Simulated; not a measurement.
# Er4Pt4Si4, PBE: a self-consistent calculation at fixed positions

Program: an electronic-structure code (development build), plane waves with its own PAW datasets. The cell is a slab in vacuum. It was generated, and needn't be a real material.

## Input

Lengths are in Å, energies in eV and positions fractional. Keys for the starting density, mixing and convergence are left out.

```yaml
crystal:
  lattice:
    - [10.277822, 0.0, 0.0]
    - [0.046867, 4.259652, 0.0]
    - [0.0, 0.0, 16.844459]
  atoms:
    - { symbol: Er, position: [0.302915, 0.287169, 0.225981] }
    - { symbol: Er, position: [0.820558, 0.760425, 0.233734] }
    - { symbol: Er, position: [0.638708, 0.227523, 0.134189] }
    - { symbol: Er, position: [0.133638, 0.804771, 0.127625] }
    - { symbol: Pt, position: [0.151104, 0.2581, 0.007611] }
    - { symbol: Pt, position: [0.442351, 0.776496, 0.123827] }
    - { symbol: Pt, position: [0.997347, 0.290765, 0.21873] }
    - { symbol: Pt, position: [0.791281, 0.739602, 0.043039] }
    - { symbol: Si, position: [0.330264, 0.24799, 0.064099] }
    - { symbol: Si, position: [0.525709, 0.75133, 0.24144] }
    - { symbol: Si, position: [0.901688, 0.243067, 0.12245] }
    - { symbol: Si, position: [0.133802, 0.766058, 0.299164] }
kpoints:
  mp_grid: { grid: [2, 4, 1], shift: [0.5, 0.0, 0.0] }
magnetization:
  spin_polarized: false
scf:
  occupations: { method: fermi_dirac }
  lower_state_search: "off"
hamiltonian:
  pseudopotentials: { kind: paw }
  xc: pbe
basis:
  ecutwfc: 420
```

## Result

- Free energy: -100978.8297 eV per cell, -8414.9025 eV per atom (its zero depends on the PAW datasets)
- Energy extrapolated to zero smearing: -100977.7258 eV per cell
- Valence electrons: 176
- k-points at the start of the run: 4
- Spin: not polarised

Electrons near each atom are the smooth valence density's integral over a sphere (radii in Å: Er 1.40, Pt 1.40, Si 1.40). The spheres may overlap, only waves up to 11 Å⁻¹ are summed, and the values aren't ionic charges.

| Atom | Electrons |
|---|---|
| Er 1 | 20.07 |
| Er 2 | 20.10 |
| Er 3 | 20.10 |
| Er 4 | 20.11 |
| Pt 5 | 17.07 |
| Pt 6 | 17.22 |
| Pt 7 | 17.46 |
| Pt 8 | 16.76 |
| Si 9 | 3.90 |
| Si 10 | 3.55 |
| Si 11 | 4.58 |
| Si 12 | 2.99 |

Long-wave Fourier components of the smooth valence density, as the integral over the cell of the density times exp(-iG·r), in electrons:

| h k l | d, Å | Re | Im |
|---|---|---|---|
| 0 0 1 | 16.845 | 91.0 | -122 |
| 1 0 0 | 10.277 | 18.2 | -6.87 |
| 1 0 1 | 8.773 | 4.32 | -13.2 |
| 1 0 -1 | 8.773 | 8.21 | 5.46 |
| 0 0 2 | 8.422 | -30.6 | -89.1 |
| 1 0 2 | 6.514 | -2.02 | 4.15 |
| 1 0 -2 | 6.514 | -3.80 | -6.85 |
| 0 0 3 | 5.615 | -36.6 | -0.47 |
| 2 0 0 | 5.139 | -21.4 | -6.14 |
| 1 0 3 | 4.927 | 16.3 | 16.3 |
| 1 0 -3 | 4.927 | 10.1 | -17.8 |
| 2 0 1 | 4.915 | -7.31 | -8.25 |
| 2 0 -1 | 4.915 | -20.3 | -25.6 |
| 2 0 2 | 4.387 | -18.4 | -22.7 |

This state isn't known to be the ground state. Spin polarisation was switched off, and a magnetic state may lie much lower.
